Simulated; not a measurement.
# As4Te6, HSE06: a self-consistent calculation at fixed positions

Program: an electronic-structure code (development build), plane waves with its own PAW datasets. The cell matches entry 9017478 of the Crystallography Open Database, at 1.014 times its volume per atom.

## Input

Lengths are in Å, energies in eV and positions fractional. Keys for the starting density, mixing and convergence are left out.

```yaml
crystal:
  lattice:
    - [0.0, 4.033166, 0.0]
    - [7.200934, -2.016583, 0.0]
    - [0.875965, 0.0, -9.89303]
  atoms:
    - { symbol: As, position: [0.6129, 0.2258, 0.5596] }
    - { symbol: As, position: [0.3871, 0.7742, 0.4404] }
    - { symbol: As, position: [0.201, 0.402, 0.8592] }
    - { symbol: As, position: [0.799, 0.598, 0.1408] }
    - { symbol: Te, position: [0.0289, 0.0578, 0.7116] }
    - { symbol: Te, position: [0.9711, 0.9422, 0.2884] }
    - { symbol: Te, position: [0.778, 0.556, 0.6594] }
    - { symbol: Te, position: [0.222, 0.444, 0.3406] }
    - { symbol: Te, position: [0.3747, 0.7494, 0.9637] }
    - { symbol: Te, position: [0.6253, 0.2506, 0.0363] }
kpoints:
  mp_grid: { grid: [4, 2, 1], shift: [0, 0, 0] }
magnetization:
  spin_polarized: false
scf:
  occupations: { method: cold, width: 0.024 }
hamiltonian:
  pseudopotentials: { kind: paw }
  xc: hse06
basis:
  ecutwfc: 420
```

## Result

The hybrid ran on the mesh above. Its free energy and density were then corrected to a 5×3×2 mesh, by adding the change that a PBE run showed between the two meshes.

- Free energy: -61334.7913 eV per cell, -6133.4791 eV per atom (its zero depends on the PAW datasets)
- Valence electrons: 156
- k-points at the start of the run: 6
- Spin: not polarised

Electrons near each atom are the smooth valence density's integral over a sphere (radii in Å: As 1.40, Te 1.40). The spheres may overlap, only waves up to 11 Å⁻¹ are summed, and the values aren't ionic charges.

| Atom | Electrons |
|---|---|
| As 1 | 13.80 |
| As 2 | 13.80 |
| As 3 | 13.75 |
| As 4 | 13.75 |
| Te 5 | 14.02 |
| Te 6 | 14.02 |
| Te 7 | 14.05 |
| Te 8 | 14.05 |
| Te 9 | 14.03 |
| Te 10 | 14.03 |

Long-wave Fourier components of the smooth valence density, as its integral over the cell times exp(-iG·r), in electrons:

| h k l | d, Å | Re | Im |
|---|---|---|---|
| 0 0 1 | 9.893 | -2.59 | 0.00 |
| 0 1 0 | 7.173 | -18.5 | 0.00 |
| 0 1 1 | 6.067 | 6.95 | 0.00 |
| 0 1 -1 | 5.578 | -26.1 | 0.00 |
| 0 0 2 | 4.947 | 3.09 | 0.00 |
| 0 1 2 | 4.251 | -13.2 | 0.00 |
| 0 1 -2 | 3.914 | 5.42 | 0.00 |
| 1 0 0 | 3.883 | -0.20 | 0.00 |
| 1 -1 0 | 3.883 | -0.20 | 0.00 |
| 1 0 1 | 3.644 | -1.65 | 0.00 |
| 1 -1 -1 | 3.644 | -1.65 | 0.00 |
| 0 2 0 | 3.586 | -2.77 | 0.00 |
| 1 0 -1 | 3.585 | -2.48 | 0.00 |
| 1 -1 1 | 3.585 | -2.48 | 0.00 |

This state isn't known to be the ground state.
